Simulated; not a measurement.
# F6Rb2KBe, HSE06: a self-consistent calculation at fixed positions

Program: an electronic-structure code (development build), plane waves with its own PAW datasets. The cell is a known structure type with other elements put in, at an estimated volume. It was generated, and needn't be a real material.

## Input

Lengths are in Å, energies in eV and positions fractional. Keys for the starting density, mixing and convergence are left out.

```yaml
crystal:
  lattice:
    - [0.0, 4.356426, 4.356426]
    - [4.356426, 0.0, 4.356426]
    - [4.356426, 4.356426, 0.0]
  atoms:
    - { symbol: F, position: [0.78, 0.22, 0.22] }
    - { symbol: F, position: [0.22, 0.78, 0.22] }
    - { symbol: F, position: [0.22, 0.78, 0.78] }
    - { symbol: F, position: [0.78, 0.22, 0.78] }
    - { symbol: F, position: [0.22, 0.22, 0.78] }
    - { symbol: F, position: [0.78, 0.78, 0.22] }
    - { symbol: Rb, position: [0.25, 0.25, 0.25] }
    - { symbol: Rb, position: [0.75, 0.75, 0.75] }
    - { symbol: K, position: [0.5, 0.5, 0.5] }
    - { symbol: Be, position: [0.0, 0.0, 0.0] }
kpoints:
  mp_grid: { grid: [2, 2, 2], shift: [0, 0, 0] }
magnetization:
  spin_polarized: false
scf:
  occupations: { method: gaussian, width: 0.0447 }
hamiltonian:
  pseudopotentials: { kind: paw }
  xc: hse06
basis:
  ecutwfc: 420
```

## Result

The hybrid ran on the mesh above. Its free energy and density were then corrected to a 4×4×4 mesh, by adding the change that a PBE run showed between the two meshes.

- Free energy: -13026.6893 eV per cell, -1302.6689 eV per atom (its zero depends on the PAW datasets)
- Valence electrons: 71
- k-points at the start of the run: 3
- Spin: not polarised

Electrons near each atom are the smooth valence density's integral over a sphere (radii in Å: F 0.96, Rb 1.40, K 1.40, Be 1.31). The spheres may overlap, only waves up to 11 Å⁻¹ are summed, and the values aren't ionic charges.

| Atom | Electrons |
|---|---|
| F 1 | 6.67 |
| F 2 | 6.67 |
| F 3 | 6.67 |
| F 4 | 6.67 |
| F 5 | 6.67 |
| F 6 | 6.67 |
| Rb 7 | 7.45 |
| Rb 8 | 7.45 |
| K 9 | 7.98 |
| Be 10 | 2.06 |

Long-wave Fourier components of the smooth valence density, as its integral over the cell times exp(-iG·r), in electrons:

| h k l | d, Å | Re | Im |
|---|---|---|---|
| 0 0 1 | 5.030 | 1.33 | 0.00 |
| 0 1 0 | 5.030 | 1.33 | 0.00 |
| 1 0 0 | 5.030 | 1.33 | 0.00 |
| 1 1 1 | 5.030 | 1.33 | 0.00 |
| 0 1 1 | 4.356 | 9.09 | 0.00 |
| 1 0 1 | 4.356 | 9.09 | 0.00 |
| 1 1 0 | 4.356 | 9.09 | 0.00 |
| 0 1 -1 | 3.080 | 4.60 | 0.00 |
| 1 0 -1 | 3.080 | 4.60 | 0.00 |
| 1 1 2 | 3.080 | 4.60 | 0.00 |
| 1 2 1 | 3.080 | 4.60 | 0.00 |
| 1 -1 0 | 3.080 | 4.60 | 0.00 |
| 2 1 1 | 3.080 | 4.60 | 0.00 |
| 0 1 2 | 2.627 | -5.91 | 0.00 |

This state isn't known to be the ground state.
